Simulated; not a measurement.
# Pd2C2N3, a composed functional: a self-consistent calculation at fixed positions

Program: an electronic-structure code (development build), plane waves with its own PAW datasets. The cell is a crystal's, with a point defect. It was generated, and needn't be a real material.

## Input

Lengths are in Å, energies in eV and positions fractional. Keys for the starting density, mixing and convergence are left out.

```yaml
crystal:
  lattice:
    - [5.097633, 2.956092, 0.002453]
    - [-1.691718, 2.943113, 0.007664]
    - [1.695501, 0.995824, 4.830278]
  atoms:
    - { symbol: Pd, position: [0.50684, 0.474713, 0.997867] }
    - { symbol: Pd, position: [0.014156, 0.009471, 0.976179] }
    - { symbol: C, position: [0.006111, 0.471669, 0.502152] }
    - { symbol: C, position: [0.523693, 0.002369, 0.490589] }
    - { symbol: "N", position: [0.92004, 0.493659, 0.73702] }
    - { symbol: "N", position: [0.078491, 0.473697, 0.244276] }
    - { symbol: "N", position: [0.604395, 0.005817, 0.237473] }
kpoints:
  mp_grid: { grid: [4, 5, 4], shift: [0.5, 0.5, 0.5] }
magnetization:
  spin_polarized: false
scf:
  occupations: { method: fermi_dirac }
  lower_state_search: "off"
hamiltonian:
  pseudopotentials: { kind: paw }
  xc: { exchange: rpbe, correlation: lda }
basis:
  ecutwfc: 420
```

## Result

- Free energy: -15750.9874 eV per cell, -2250.1411 eV per atom (its zero depends on the PAW datasets)
- Energy extrapolated to zero smearing: -15750.9130 eV per cell
- Valence electrons: 59
- k-points at the start of the run: 40
- Spin: not polarised

Electrons near each atom are the smooth valence density's integral over a sphere (radii in Å: Pd 1.40, C 1.06, N 1.02). The spheres may overlap, only waves up to 11 Å⁻¹ are summed, and the values aren't ionic charges.

| Atom | Electrons |
|---|---|
| Pd 1 | 16.98 |
| Pd 2 | 17.04 |
| C 3 | 5.53 |
| C 4 | 4.28 |
| N 5 | 5.51 |
| N 6 | 5.23 |
| N 7 | 5.28 |

Long-wave Fourier components of the smooth valence density, as its integral over the cell times exp(-iG·r), in electrons:

| h k l | d, Å | Re | Im |
|---|---|---|---|
| 1 0 0 | 5.457 | 4.12 | 2.40 |
| 0 0 1 | 4.829 | 23.6 | -1.98 |
| 1 0 1 | 4.573 | -1.79 | 4.41 |
| 0 1 0 | 3.395 | -3.38 | -4.13 |
| 1 0 -1 | 3.085 | 0.59 | -5.21 |
| 2 0 1 | 2.888 | 9.63 | -1.86 |
| 1 1 0 | 2.885 | 9.62 | 1.11 |
| 1 -1 0 | 2.880 | 9.86 | 0.53 |
| 0 1 1 | 2.783 | -0.08 | -3.81 |
| 0 1 -1 | 2.771 | 0.65 | -0.24 |
| 1 1 1 | 2.733 | 30.0 | 4.35 |
| 2 0 0 | 2.728 | 29.5 | -6.47 |
| 1 -1 1 | 2.718 | 30.2 | 1.11 |
| 1 0 2 | 2.601 | -2.74 | 0.28 |

This state isn't known to be the ground state.
